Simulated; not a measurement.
# Sm4As4Te4, PBE: a self-consistent calculation at fixed positions

Program: an electronic-structure code (development build), plane waves with its own PAW datasets. The cell matches entry 4321151 of the Crystallography Open Database, at 0.984 times its volume per atom.

## Input

Lengths are in Å, energies in eV and positions fractional. Keys for the starting density, mixing and convergence are left out.

```yaml
crystal:
  lattice:
    - [7.576713, 0.0, 0.0]
    - [0.0, 4.059976, 0.0]
    - [0.0, 0.0, 9.936852]
  atoms:
    - { symbol: Sm, position: [0.22726, 0.25, 0.34182] }
    - { symbol: Sm, position: [0.27274, 0.75, 0.84182] }
    - { symbol: Sm, position: [0.72726, 0.25, 0.15818] }
    - { symbol: Sm, position: [0.77274, 0.75, 0.65818] }
    - { symbol: As, position: [0.09371, 0.25, 0.03897] }
    - { symbol: As, position: [0.40629, 0.75, 0.53897] }
    - { symbol: As, position: [0.59371, 0.25, 0.46103] }
    - { symbol: As, position: [0.90629, 0.75, 0.96103] }
    - { symbol: Te, position: [0.08757, 0.25, 0.6491] }
    - { symbol: Te, position: [0.41243, 0.75, 0.1491] }
    - { symbol: Te, position: [0.58757, 0.25, 0.8509] }
    - { symbol: Te, position: [0.91243, 0.75, 0.3509] }
kpoints:
  mp_grid: { grid: [3, 5, 2], shift: [0.5, 0.0, 0.5] }
magnetization:
  spin_polarized: false
scf:
  occupations: { method: fermi_dirac }
  lower_state_search: "off"
hamiltonian:
  pseudopotentials: { kind: paw }
  xc: pbe
basis:
  ecutwfc: 420
```

## Result

- Free energy: -80318.3879 eV per cell, -6693.1990 eV per atom (its zero depends on the PAW datasets)
- Energy extrapolated to zero smearing: -80316.8126 eV per cell
- Valence electrons: 188
- k-points at the start of the run: 6
- Spin: not polarised

Electrons near each atom are the smooth valence density's integral over a sphere (radii in Å: Sm 1.40, As 1.40, Te 1.40). The spheres may overlap, only waves up to 11 Å⁻¹ are summed, and the values aren't ionic charges.

| Atom | Electrons |
|---|---|
| Sm 1 | 13.71 |
| Sm 2 | 13.71 |
| Sm 3 | 13.71 |
| Sm 4 | 13.71 |
| As 5 | 14.01 |
| As 6 | 14.01 |
| As 7 | 14.01 |
| As 8 | 14.01 |
| Te 9 | 14.21 |
| Te 10 | 14.21 |
| Te 11 | 14.21 |
| Te 12 | 14.21 |

Long-wave Fourier components of the smooth valence density, as its integral over the cell times exp(-iG·r), in electrons:

| h k l | d, Å | Re | Im |
|---|---|---|---|
| 1 0 1 | 6.025 | 11.2 | 0.00 |
| 1 0 -1 | 6.025 | 11.2 | 0.00 |
| 0 0 2 | 4.968 | 9.49 | 0.00 |
| 1 0 2 | 4.155 | 4.36 | 0.00 |
| 1 0 -2 | 4.155 | -4.36 | 0.00 |
| 2 0 0 | 3.788 | -2.34 | 0.00 |
| 0 1 1 | 3.758 | -10.1 | 0.00 |
| 0 1 -1 | 3.758 | 10.1 | 0.00 |
| 2 0 1 | 3.540 | 11.6 | 0.00 |
| 2 0 -1 | 3.540 | -11.6 | 0.00 |
| 1 1 1 | 3.367 | 10.2 | 0.00 |
| 1 1 -1 | 3.367 | 10.2 | 0.00 |
| 1 -1 1 | 3.367 | -10.2 | 0.00 |
| 1 -1 -1 | 3.367 | -10.2 | 0.00 |

This state isn't known to be the ground state.
